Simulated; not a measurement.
# Ag3WO4, a composed functional: a self-consistent calculation at fixed positions

Program: an electronic-structure code (development build), plane waves with its own PAW datasets. The cell is a known structure type with other elements put in, at an estimated volume. It was generated, and needn't be a real material.

## Input

Lengths are in Å, energies in eV and positions fractional. Keys for the starting density, mixing and convergence are left out.

```yaml
crystal:
  lattice:
    - [0.0, 5.07065, 0.0]
    - [5.07065, 0.0, 0.0]
    - [2.535325, 2.535325, -4.952578]
  atoms:
    - { symbol: Ag, position: [0.5, 0.5, 0.0] }
    - { symbol: W, position: [0.0, 0.0, 0.0] }
    - { symbol: Ag, position: [0.25, 0.75, 0.5] }
    - { symbol: Ag, position: [0.75, 0.25, 0.5] }
    - { symbol: O, position: [0.0989, 0.7005, 0.2006] }
    - { symbol: O, position: [0.2995, 0.2995, 0.7994] }
    - { symbol: O, position: [0.7005, 0.0989, 0.2006] }
    - { symbol: O, position: [0.9011, 0.9011, 0.7994] }
kpoints:
  mp_grid: { grid: [4, 4, 4], shift: [0.0, 0.0, 0.0] }
magnetization:
  spin_polarized: false
scf:
  occupations: { method: fermi_dirac }
  lower_state_search: "off"
hamiltonian:
  pseudopotentials: { kind: paw }
  xc: { exchange: { pbe: 0.69, slater: 0.31 }, correlation: pbe }
basis:
  ecutwfc: 420
```

## Result

- Free energy: -35119.3160 eV per cell, -4389.9145 eV per atom (its zero depends on the PAW datasets)
- Energy extrapolated to zero smearing: -35119.2997 eV per cell
- Valence electrons: 95
- k-points at the start of the run: 13
- Spin: not polarised

Electrons near each atom are the smooth valence density's integral over a sphere (radii in Å: Ag 1.40, W 1.40, O 0.95). The spheres may overlap, only waves up to 11 Å⁻¹ are summed, and the values aren't ionic charges.

| Atom | Electrons |
|---|---|
| Ag 1 | 17.89 |
| W 2 | 14.63 |
| Ag 3 | 17.91 |
| Ag 4 | 17.91 |
| O 5 | 5.78 |
| O 6 | 5.78 |
| O 7 | 5.78 |
| O 8 | 5.78 |

Long-wave Fourier components of the smooth valence density, as its integral over the cell times exp(-iG·r), in electrons:

| h k l | d, Å | Re | Im |
|---|---|---|---|
| 0 0 1 | 4.953 | 0.99 | 0.00 |
| 0 1 0 | 4.514 | -0.29 | 0.00 |
| 0 1 1 | 4.514 | -0.29 | 0.00 |
| 1 0 0 | 4.514 | -0.29 | 0.00 |
| 1 0 1 | 4.514 | -0.29 | 0.00 |
| 1 1 1 | 3.586 | -3.70 | 0.00 |
| 1 -1 0 | 3.586 | -3.70 | 0.00 |
| 1 1 0 | 2.904 | 44.5 | 14.9 |
| 1 1 2 | 2.904 | 44.5 | -14.9 |
| 1 -1 1 | 2.904 | 44.5 | 14.9 |
| 1 -1 -1 | 2.904 | 44.5 | -14.9 |
| 0 1 2 | 2.767 | -6.99 | 0.00 |
| 0 1 -1 | 2.767 | -6.99 | 0.00 |
| 1 0 2 | 2.767 | -6.99 | 0.00 |

This state isn't known to be the ground state.
